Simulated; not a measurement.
# Li4O8Cr4, PBE: a self-consistent calculation at fixed positions

Program: an electronic-structure code (development build), plane waves with its own PAW datasets. The cell is a known structure type with other elements put in, at an estimated volume. It was generated, and needn't be a real material.

## Input

Lengths are in Å, energies in eV and positions fractional. Keys for the starting density, mixing and convergence are left out.

```yaml
crystal:
  lattice:
    - [5.156846, 0.0, 0.0]
    - [0.0, 6.085938, 0.0]
    - [0.0, 0.0, 4.784062]
  atoms:
    - { symbol: Li, position: [0.418, 0.128, 0.51] }
    - { symbol: Li, position: [0.582, 0.872, 0.01] }
    - { symbol: Li, position: [0.082, 0.628, 0.01] }
    - { symbol: Li, position: [0.918, 0.372, 0.51] }
    - { symbol: O, position: [0.0682, 0.1117, 0.3695] }
    - { symbol: O, position: [0.9318, 0.8883, 0.8695] }
    - { symbol: O, position: [0.4318, 0.6117, 0.8695] }
    - { symbol: O, position: [0.5682, 0.3883, 0.3695] }
    - { symbol: Cr, position: [0.08226, 0.12627, 0.0] }
    - { symbol: Cr, position: [0.91774, 0.87373, 0.5] }
    - { symbol: Cr, position: [0.41774, 0.62627, 0.5] }
    - { symbol: Cr, position: [0.58226, 0.37373, 0.0] }
    - { symbol: O, position: [0.4069, 0.1376, 0.8937] }
    - { symbol: O, position: [0.5931, 0.8624, 0.3937] }
    - { symbol: O, position: [0.0931, 0.6376, 0.3937] }
    - { symbol: O, position: [0.9069, 0.3624, 0.8937] }
kpoints:
  mp_grid: { grid: [4, 3, 4], shift: [0.0, 0.5, 0.5] }
magnetization:
  spin_polarized: false
scf:
  occupations: { method: fermi_dirac }
  lower_state_search: "off"
hamiltonian:
  pseudopotentials: { kind: paw }
  xc: pbe
basis:
  ecutwfc: 420
```

## Result

- Free energy: -18874.7857 eV per cell, -1179.6741 eV per atom (its zero depends on the PAW datasets)
- Energy extrapolated to zero smearing: -18874.5833 eV per cell
- Valence electrons: 116
- k-points at the start of the run: 12
- Spin: not polarised

Electrons near each atom are the smooth valence density's integral over a sphere (radii in Å: Li 1.40, O 0.95, Cr 1.40). The spheres may overlap, only waves up to 11 Å⁻¹ are summed, and the values aren't ionic charges.

| Atom | Electrons |
|---|---|
| Li 1 | 4.16 |
| Li 2 | 4.16 |
| Li 3 | 4.16 |
| Li 4 | 4.16 |
| O 5 | 5.85 |
| O 6 | 5.85 |
| O 7 | 5.85 |
| O 8 | 5.85 |
| Cr 9 | 15.55 |
| Cr 10 | 15.55 |
| Cr 11 | 15.55 |
| Cr 12 | 15.55 |
| O 13 | 5.86 |
| O 14 | 5.86 |
| O 15 | 5.86 |
| O 16 | 5.86 |

Long-wave Fourier components of the smooth valence density, as the integral over the cell of the density times exp(-iG·r), in electrons:

| h k l | d, Å | Re | Im |
|---|---|---|---|
| 1 1 0 | 3.934 | 24.2 | 0.00 |
| 1 -1 0 | 3.934 | 24.2 | 0.00 |
| 0 1 1 | 3.761 | 0.35 | -27.2 |
| 0 1 -1 | 3.761 | -0.35 | -27.2 |
| 0 2 0 | 3.043 | -0.75 | 0.00 |
| 1 1 1 | 3.039 | -0.01 | -11.6 |
| 1 1 -1 | 3.039 | 0.01 | -11.6 |
| 1 -1 1 | 3.039 | -0.01 | -11.6 |
| 1 -1 -1 | 3.039 | 0.01 | -11.6 |
| 1 2 0 | 2.621 | -36.0 | 0.00 |
| 1 -2 0 | 2.621 | 36.0 | 0.00 |
| 2 0 0 | 2.578 | 37.8 | 0.00 |
| 0 0 2 | 2.392 | 40.8 | 28.9 |
| 2 1 0 | 2.374 | -11.9 | 0.00 |

This state isn't known to be the ground state. Spin polarisation was switched off, and a magnetic state may lie much lower.
